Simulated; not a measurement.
# S2Tl4, PBE with spin-orbit coupling: a self-consistent calculation at fixed positions

Program: an electronic-structure code (development build), plane waves with its own PAW datasets. The cell is a crystal's, with a point defect. It was generated, and needn't be a real material.

## Input

Lengths are in Å, energies in eV and positions fractional. Keys for the starting density, mixing and convergence are left out.

```yaml
crystal:
  lattice:
    - [6.276617, -0.075305, 0.02351]
    - [-3.203525, 5.390847, -0.031469]
    - [0.030712, -0.029736, 7.968369]
  atoms:
    - { symbol: S, position: [0.342802, 0.631253, 0.232264] }
    - { symbol: Tl, position: [0.721689, 0.297278, 0.762536] }
    - { symbol: Tl, position: [0.985877, 0.940065, 0.972404] }
    - { symbol: Tl, position: [0.990573, 0.010646, 0.53001] }
    - { symbol: Tl, position: [0.695687, 0.332912, 0.233315] }
    - { symbol: S, position: [0.374504, 0.671868, 0.757533] }
kpoints:
  mp_grid: { grid: [4, 4, 3], shift: [0.0, 0.5, 0.0] }
magnetization:
  noncollinear: true
  spin_orbit: true
scf:
  occupations: { method: fermi_dirac }
hamiltonian:
  pseudopotentials: { kind: paw_fr }
  xc: pbe
total_charge: 1
basis:
  ecutwfc: 420
```

## Result

- Free energy: -47724.7135 eV per cell, -7954.1189 eV per atom (its zero depends on the PAW datasets)
- Energy extrapolated to zero smearing: -47724.6413 eV per cell
- Valence electrons: 63
- k-points at the start of the run: 24
- Spin: spinor wavefunctions, with every site's spin moment under 0.01 μB

Electrons near each atom are the smooth valence density's integral over a sphere (radii in Å: S 1.32, Tl 1.40). The spheres may overlap, only waves up to 11 Å⁻¹ are summed, and the values aren't ionic charges.

| Atom | Electrons |
|---|---|
| S 1 | 4.84 |
| Tl 2 | 11.07 |
| Tl 3 | 11.05 |
| Tl 4 | 11.05 |
| Tl 5 | 11.06 |
| S 6 | 4.86 |

Long-wave Fourier components of the smooth valence density, as its integral over the cell times exp(-iG·r), in electrons:

| h k l | d, Å | Re | Im |
|---|---|---|---|
| 0 0 1 | 7.968 | 3.04 | 4.21 |
| 1 -1 0 | 5.471 | 1.65 | -4.83 |
| 1 0 0 | 5.357 | 9.12 | 13.8 |
| 0 1 0 | 5.352 | 6.11 | -7.80 |
| 1 -1 1 | 4.532 | -4.30 | -3.44 |
| 1 -1 -1 | 4.489 | 0.78 | -5.09 |
| 0 1 -1 | 4.458 | -1.42 | -3.08 |
| 1 0 1 | 4.452 | -2.03 | 5.58 |
| 1 0 -1 | 4.440 | 0.35 | -2.76 |
| 0 1 1 | 4.428 | -2.02 | 8.95 |
| 0 0 2 | 3.984 | -8.52 | -1.19 |
| 1 -1 2 | 3.236 | 27.2 | 2.06 |
| 0 1 -2 | 3.207 | 23.4 | 10.5 |
| 1 -1 -2 | 3.205 | 25.3 | 2.58 |

A later search on this cell and these settings reached a state 5.6 meV per atom lower, so the state above isn't the ground state.
